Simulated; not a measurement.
# La2TeN2, HSE06: a self-consistent calculation at fixed positions

Program: an electronic-structure code (development build), plane waves with its own PAW datasets. The cell is a known structure type with other elements put in, at an estimated volume. It was generated, and needn't be a real material.

## Input

Lengths are in Å, energies in eV and positions fractional. Keys for the starting density, mixing and convergence are left out.

```yaml
crystal:
  lattice:
    - [0.0, 4.169266, 0.0]
    - [4.169266, 0.0, 0.0]
    - [2.084633, 2.084633, -6.60722]
  atoms:
    - { symbol: La, position: [0.344, 0.344, 0.312] }
    - { symbol: La, position: [0.656, 0.656, 0.688] }
    - { symbol: Te, position: [0.0, 0.0, 0.0] }
    - { symbol: "N", position: [0.25, 0.75, 0.5] }
    - { symbol: "N", position: [0.75, 0.25, 0.5] }
kpoints:
  mp_grid: { grid: [3, 3, 2], shift: [0, 0, 0] }
magnetization:
  spin_polarized: false
scf:
  occupations: { method: fermi_dirac }
hamiltonian:
  pseudopotentials: { kind: paw }
  xc: hse06
basis:
  ecutwfc: 420
```

## Result

The hybrid ran on the mesh above. Its free energy and density were then corrected to a 5×5×3 mesh, by adding the change that a PBE run showed between the two meshes.

- Free energy: -20265.6151 eV per cell, -4053.1230 eV per atom (its zero depends on the PAW datasets)
- Valence electrons: 48
- k-points at the start of the run: 8
- Spin: not polarised

Electrons near each atom are the smooth valence density's integral over a sphere (radii in Å: La 1.40, Te 1.40, N 1.02). The spheres may overlap, only waves up to 11 Å⁻¹ are summed, and the values aren't ionic charges.

| Atom | Electrons |
|---|---|
| La 1 | 8.27 |
| La 2 | 8.27 |
| Te 3 | 14.11 |
| N 4 | 4.72 |
| N 5 | 4.72 |

Long-wave Fourier components of the smooth valence density, as its integral over the cell times exp(-iG·r), in electrons:

| h k l | d, Å | Re | Im |
|---|---|---|---|
| 0 0 1 | 6.607 | -1.96 | 0.00 |
| 0 1 0 | 3.976 | 5.09 | 0.00 |
| 0 1 1 | 3.976 | 5.08 | 0.00 |
| 1 0 0 | 3.976 | 5.09 | 0.00 |
| 1 0 1 | 3.976 | 5.08 | 0.00 |
| 0 0 2 | 3.304 | 11.0 | 0.00 |
| 0 1 2 | 3.028 | 17.5 | 0.00 |
| 0 1 -1 | 3.028 | 17.5 | 0.00 |
| 1 0 2 | 3.028 | 17.5 | 0.00 |
| 1 0 -1 | 3.028 | 17.5 | 0.00 |
| 1 1 1 | 2.948 | 10.1 | 0.00 |
| 1 -1 0 | 2.948 | 10.1 | 0.00 |
| 1 1 0 | 2.692 | 12.2 | 0.00 |
| 1 1 2 | 2.692 | 12.2 | 0.00 |

This state isn't known to be the ground state.
